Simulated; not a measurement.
# Se2Na4PbGa2Tl, a composed functional: a self-consistent calculation at fixed positions

Program: an electronic-structure code (development build), plane waves with its own PAW datasets. The cell is a stack of two films. It was generated, and needn't be a real material.

## Input

Lengths are in Å, energies in eV and positions fractional. Keys for the starting density, mixing and convergence are left out.

```yaml
crystal:
  lattice:
    - [4.506226, -0.002746, 0.031754]
    - [2.250735, 3.84706, 0.05939]
    - [0.10872, 0.172026, 15.542188]
  atoms:
    - { symbol: Se, position: [0.402499, 0.855207, 0.148989] }
    - { symbol: Se, position: [0.720623, 0.18947, 0.446421] }
    - { symbol: Na, position: [0.710646, 0.209457, 0.225376] }
    - { symbol: Na, position: [0.046582, 0.527263, 0.521085] }
    - { symbol: Na, position: [0.041168, 0.53924, 0.073738] }
    - { symbol: Na, position: [0.37833, 0.854685, 0.372343] }
    - { symbol: Pb, position: [0.831341, 0.880527, 0.845637] }
    - { symbol: Ga, position: [0.171683, 0.200499, 0.947146] }
    - { symbol: Ga, position: [0.496017, 0.548156, 0.752361] }
    - { symbol: Tl, position: [0.168889, 0.191227, 0.656569] }
kpoints:
  mp_grid: { grid: [5, 5, 2], shift: [0.0, 0.5, 0.0] }
magnetization:
  spin_polarized: false
scf:
  occupations: { method: fermi_dirac, width: 0.0138 }
  lower_state_search: "off"
hamiltonian:
  pseudopotentials: { kind: paw }
  xc:
    exchange: { pbe: { weight: 1.0, kappa: 1.127, mu: 0.1723 } }
    correlation: pbe
basis:
  ecutwfc: 420
```

## Result

- Free energy: -47549.8311 eV per cell, -4754.9831 eV per atom (its zero depends on the PAW datasets)
- Energy extrapolated to zero smearing: -47549.8301 eV per cell
- Valence electrons: 121
- k-points at the start of the run: 26
- Spin: not polarised

Electrons near each atom are the smooth valence density's integral over a sphere (radii in Å: Se 1.40, Na 1.40, Pb 1.40, Ga 1.40, Tl 1.40). The spheres may overlap, only waves up to 11 Å⁻¹ are summed, and the values aren't ionic charges.

| Atom | Electrons |
|---|---|
| Se 1 | 15.03 |
| Se 2 | 15.04 |
| Na 3 | 8.29 |
| Na 4 | 8.47 |
| Na 5 | 8.42 |
| Na 6 | 8.29 |
| Pb 7 | 12.04 |
| Ga 8 | 11.70 |
| Ga 9 | 11.82 |
| Tl 10 | 11.26 |

Long-wave Fourier components of the smooth valence density, as its integral over the cell times exp(-iG·r), in electrons:

| h k l | d, Å | Re | Im |
|---|---|---|---|
| 0 0 1 | 15.538 | 1.78 | 2.89 |
| 0 0 2 | 7.769 | 0.64 | 0.69 |
| 0 0 3 | 5.179 | -19.6 | -16.9 |
| 1 0 0 | 3.891 | -2.35 | -5.37 |
| 1 1 0 | 3.886 | -0.61 | -10.5 |
| 0 0 4 | 3.885 | -5.16 | 22.0 |
| 0 1 0 | 3.848 | 7.74 | -8.38 |
| 1 1 1 | 3.791 | -19.1 | -13.2 |
| 1 0 1 | 3.775 | 7.21 | 0.20 |
| 1 0 -1 | 3.774 | -0.31 | -21.5 |
| 0 1 1 | 3.755 | 6.51 | -0.12 |
| 1 1 -1 | 3.749 | -8.61 | 0.17 |
| 0 1 -1 | 3.716 | -0.44 | 22.0 |
| 1 1 2 | 3.509 | -32.7 | 18.4 |

This state isn't known to be the ground state.
